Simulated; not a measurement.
# La4O12Co4, PBE +U: a self-consistent calculation at fixed positions

Program: an electronic-structure code (development build), plane waves with its own PAW datasets. The cell matches entry 1530874 of the Crystallography Open Database, at 1.003 times its volume per atom.

## Input

Lengths are in Å, energies in eV and positions fractional. Keys for the starting density, mixing and convergence are left out.

```yaml
crystal:
  lattice:
    - [7.93933809, 4.67570038, 0.0]
    - [2.75365084, -4.67570038, 0.0]
    - [2.59284363, 1.5269979, 4.41932569]
  atoms:
    - { symbol: La, position: [0.25, 0.0, 0.25] }
    - { symbol: La, position: [0.75, 0.5, 0.25] }
    - { symbol: La, position: [0.25, 0.5, 0.75] }
    - { symbol: La, position: [0.75, 0.0, 0.75] }
    - { symbol: O, position: [0.24995, 0.94785, 0.75] }
    - { symbol: O, position: [0.74995, 0.44785, 0.75] }
    - { symbol: O, position: [0.4739, 0.2761, 0.3021] }
    - { symbol: O, position: [0.9739, 0.7761, 0.3021] }
    - { symbol: O, position: [0.02605, 0.27605, 0.1978] }
    - { symbol: O, position: [0.52605, 0.77605, 0.1978] }
    - { symbol: O, position: [0.25005, 0.55215, 0.25] }
    - { symbol: O, position: [0.75005, 0.05215, 0.25] }
    - { symbol: O, position: [0.0261, 0.2239, 0.6979] }
    - { symbol: O, position: [0.5261, 0.7239, 0.6979] }
    - { symbol: O, position: [0.47395, 0.22395, 0.8022] }
    - { symbol: O, position: [0.97395, 0.72395, 0.8022] }
    - { symbol: Co, position: [0.0, 0.0, 0.0] }
    - { symbol: Co, position: [0.5, 0.5, 0.0] }
    - { symbol: Co, position: [0.0, 0.5, 0.5] }
    - { symbol: Co, position: [0.5, 0.0, 0.5] }
kpoints:
  mp_grid: { grid: [3, 4, 4], shift: [0.0, 0.0, 0.5] }
magnetization:
  spin_polarized: true
scf:
  occupations: { method: fermi_dirac }
hamiltonian:
  pseudopotentials: { kind: paw }
  xc: pbe
  hubbard:
    projectors: all-electron-ortho-atomic
    sites: [{ species: Co, l: d, u_eff: 6.3 }]
basis:
  ecutwfc: 420
```

## Result

- Free energy: -52317.1424 eV per cell, -2615.8571 eV per atom (its zero depends on the PAW datasets)
- Energy extrapolated to zero smearing: -52317.1019 eV per cell
- Valence electrons: 184
- k-points at the start of the run: 24
- Spin: collinear
- Total spin moment of the cell: about 8.0 μB

Electrons near each atom are the smooth valence density's integral over a sphere (radii in Å: La 1.40, O 0.95, Co 1.39). The spheres may overlap, only waves up to 11 Å⁻¹ are summed, and the values aren't ionic charges. The spin moments are the program's own, from other spheres that don't overlap.

| Atom | Electrons | Spin moment, μB |
|---|---|---|
| La 1 | 8.24 | 0.01 |
| La 2 | 8.24 | 0.01 |
| La 3 | 8.24 | 0.01 |
| La 4 | 8.24 | 0.01 |
| O 5 | 5.72 | -0.10 |
| O 6 | 5.72 | -0.10 |
| O 7 | 5.72 | -0.10 |
| O 8 | 5.72 | -0.10 |
| O 9 | 5.72 | -0.09 |
| O 10 | 5.72 | -0.09 |
| O 11 | 5.72 | -0.10 |
| O 12 | 5.72 | -0.10 |
| O 13 | 5.72 | -0.10 |
| O 14 | 5.72 | -0.10 |
| O 15 | 5.72 | -0.09 |
| O 16 | 5.72 | -0.09 |
| Co 17 | 17.68 | 2.10 |
| Co 18 | 17.68 | 2.10 |
| Co 19 | 17.67 | 2.10 |
| Co 20 | 17.67 | 2.10 |

Long-wave Fourier components of the smooth valence density, as its integral over the cell times exp(-iG·r), in electrons:

| h k l | d, Å | Re | Im |
|---|---|---|---|
| 1 1 0 | 4.419 | 0.04 | 0.00 |
| 2 0 0 | 3.808 | 50.3 | 0.00 |
| 1 1 1 | 3.808 | 50.3 | 0.00 |
| 1 -1 1 | 3.808 | 50.3 | 0.00 |
| 0 2 0 | 2.713 | 41.9 | 0.00 |
| 1 -1 -1 | 2.713 | 41.8 | 0.00 |
| 1 1 -1 | 2.713 | 41.9 | 0.00 |
| 3 -1 1 | 2.673 | 44.8 | 0.00 |
| 3 1 1 | 2.673 | 44.9 | 0.00 |
| 2 0 2 | 2.673 | 44.7 | 0.00 |
| 0 2 1 | 2.312 | 0.03 | 0.00 |
| 2 0 -1 | 2.312 | 0.12 | 0.00 |
| 0 2 -1 | 2.312 | 0.17 | 0.00 |
| 3 -1 0 | 2.300 | 18.1 | 0.00 |

This state isn't known to be the ground state.
